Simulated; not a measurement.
# FeN, PBE: a self-consistent calculation at fixed positions

Program: an electronic-structure code (development build), plane waves with its own PAW datasets. The cell is a known structure type with other elements put in, at an estimated volume. It was generated, and needn't be a real material.

## Input

Lengths are in Å, energies in eV and positions fractional. Keys for the starting density, mixing and convergence are left out.

```yaml
crystal:
  lattice:
    - [0.0, 2.15806393, 2.15806393]
    - [2.15806393, 0.0, 2.15806393]
    - [2.15806393, 2.15806393, 0.0]
  atoms:
    - { symbol: Fe, position: [0.0, 0.0, 0.0], spin: 4.0 }
    - { symbol: "N", position: [0.5, 0.5, 0.5] }
kpoints:
  mp_grid: { grid: [7, 7, 7], shift: [0.0, 0.0, 0.0] }
magnetization:
  spin_polarized: true
scf:
  occupations: { method: fermi_dirac }
hamiltonian:
  pseudopotentials: { kind: paw }
  xc: pbe
basis:
  ecutwfc: 420
```

## Result

- Free energy: -4863.7331 eV per cell, -2431.8666 eV per atom (its zero depends on the PAW datasets)
- Energy extrapolated to zero smearing: -4863.7025 eV per cell
- Valence electrons: 21
- k-points at the start of the run: 20
- Spin: collinear
- Total spin moment of the cell: about 3.3 μB

Electrons near each atom are the smooth valence density's integral over a sphere (radii in Å: Fe 1.40, N 1.02). The spheres may overlap, only waves up to 11 Å⁻¹ are summed, and the values aren't ionic charges. The spin moments are the program's own, from other spheres that don't overlap.

| Atom | Electrons | Spin moment, μB |
|---|---|---|
| Fe 1 | 15.63 | 2.91 |
| N 2 | 4.77 | 0.15 |

Long-wave Fourier components of the smooth valence density, as its integral over the cell times exp(-iG·r), in electrons:

| h k l | d, Å | Re | Im |
|---|---|---|---|
| 0 0 1 | 2.492 | 7.24 | 0.00 |
| 0 1 0 | 2.492 | 7.24 | 0.00 |
| 1 0 0 | 2.492 | 7.24 | 0.00 |
| 1 1 1 | 2.492 | 7.24 | 0.00 |
| 0 1 1 | 2.158 | 11.3 | 0.00 |
| 1 0 1 | 2.158 | 11.3 | 0.00 |
| 1 1 0 | 2.158 | 11.3 | 0.00 |
| 0 1 -1 | 1.526 | 7.17 | 0.00 |
| 1 0 -1 | 1.526 | 7.17 | 0.00 |
| 1 1 2 | 1.526 | 7.17 | 0.00 |
| 1 2 1 | 1.526 | 7.17 | 0.00 |
| 1 -1 0 | 1.526 | 7.17 | 0.00 |
| 2 1 1 | 1.526 | 7.17 | 0.00 |
| 0 1 2 | 1.301 | 4.09 | 0.00 |

This state isn't known to be the ground state.
